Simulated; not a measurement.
# Mg3Eu, r2SCAN +U: a self-consistent calculation at fixed positions

Program: an electronic-structure code (development build), plane waves with its own PAW datasets. The cell is a known structure type with other elements put in, then strained and with its atoms displaced. It was generated, and needn't be a real material.

## Input

Lengths are in Å, energies in eV and positions fractional. Keys for the starting density, mixing and convergence are left out.

```yaml
crystal:
  lattice:
    - [4.198336, -0.002813, 0.04589]
    - [-0.002813, 4.020777, -0.02222]
    - [0.04589, -0.02222, 4.147693]
  atoms:
    - { symbol: Mg, position: [0.002313, 0.509361, 0.491529] }
    - { symbol: Mg, position: [0.501388, 0.000285, 0.490274] }
    - { symbol: Mg, position: [0.511978, 0.50167, 0.001705] }
    - { symbol: Eu, position: [0.016044, 0.001378, 0.003449] }
kpoints:
  mp_grid: { grid: [4, 5, 4], shift: [0.0, 0.5, 0.5] }
magnetization:
  spin_polarized: true
scf:
  occupations: { method: fermi_dirac }
hamiltonian:
  pseudopotentials: { kind: paw }
  xc: r2scan
  hubbard:
    projectors: all-electron-ortho-atomic
    sites: [{ species: Eu, l: f, u_eff: 4.91 }]
basis:
  ecutwfc: 500
```

## Result

- Free energy: -14555.9714 eV per cell, -3638.9929 eV per atom (its zero depends on the PAW datasets)
- Energy extrapolated to zero smearing: -14555.9267 eV per cell
- Valence electrons: 47
- k-points at the start of the run: 40
- Spin: collinear
- Total spin moment of the cell: about 8.3 μB

Electrons near each atom are the smooth valence density's integral over a sphere (radii in Å: Mg 1.40, Eu 1.40). The spheres may overlap, only waves up to 11 Å⁻¹ are summed, and the values aren't ionic charges. The spin moments are the program's own, from other spheres that don't overlap.

| Atom | Electrons | Spin moment, μB |
|---|---|---|
| Mg 1 | 9.30 | 0.15 |
| Mg 2 | 9.28 | 0.11 |
| Mg 3 | 9.30 | 0.13 |
| Eu 4 | 15.28 | 7.01 |

Eigenvalues of the Hubbard occupation matrices (spin up; spin down):

- Eu 4 4f: 0.98 0.98 0.98 0.98 0.99 0.99 0.99; 0.00 0.00 0.00 0.00 0.00 0.00 0.00

Long-wave Fourier components of the smooth valence density, as its integral over the cell times exp(-iG·r), in electrons:

| h k l | d, Å | Re | Im |
|---|---|---|---|
| 1 0 0 | 4.198 | 4.26 | -0.68 |
| 0 0 1 | 4.147 | 4.28 | -1.29 |
| 0 1 0 | 4.021 | 4.15 | 0.44 |
| 1 0 1 | 2.983 | 2.55 | -0.47 |
| 1 0 -1 | 2.918 | 2.47 | -0.31 |
| 1 -1 0 | 2.905 | 2.42 | -1.58 |
| 0 1 -1 | 2.902 | 2.43 | -0.23 |
| 1 1 0 | 2.902 | 2.40 | -1.04 |
| 0 1 1 | 2.871 | 2.42 | -0.58 |
| 1 -1 1 | 2.406 | 26.7 | -0.40 |
| 1 1 1 | 2.386 | 26.5 | -1.42 |
| 1 1 -1 | 2.369 | 26.4 | -2.39 |
| 1 -1 -1 | 2.354 | 26.3 | -1.36 |
| 2 0 0 | 2.099 | 24.0 | -2.48 |

This state isn't known to be the ground state.
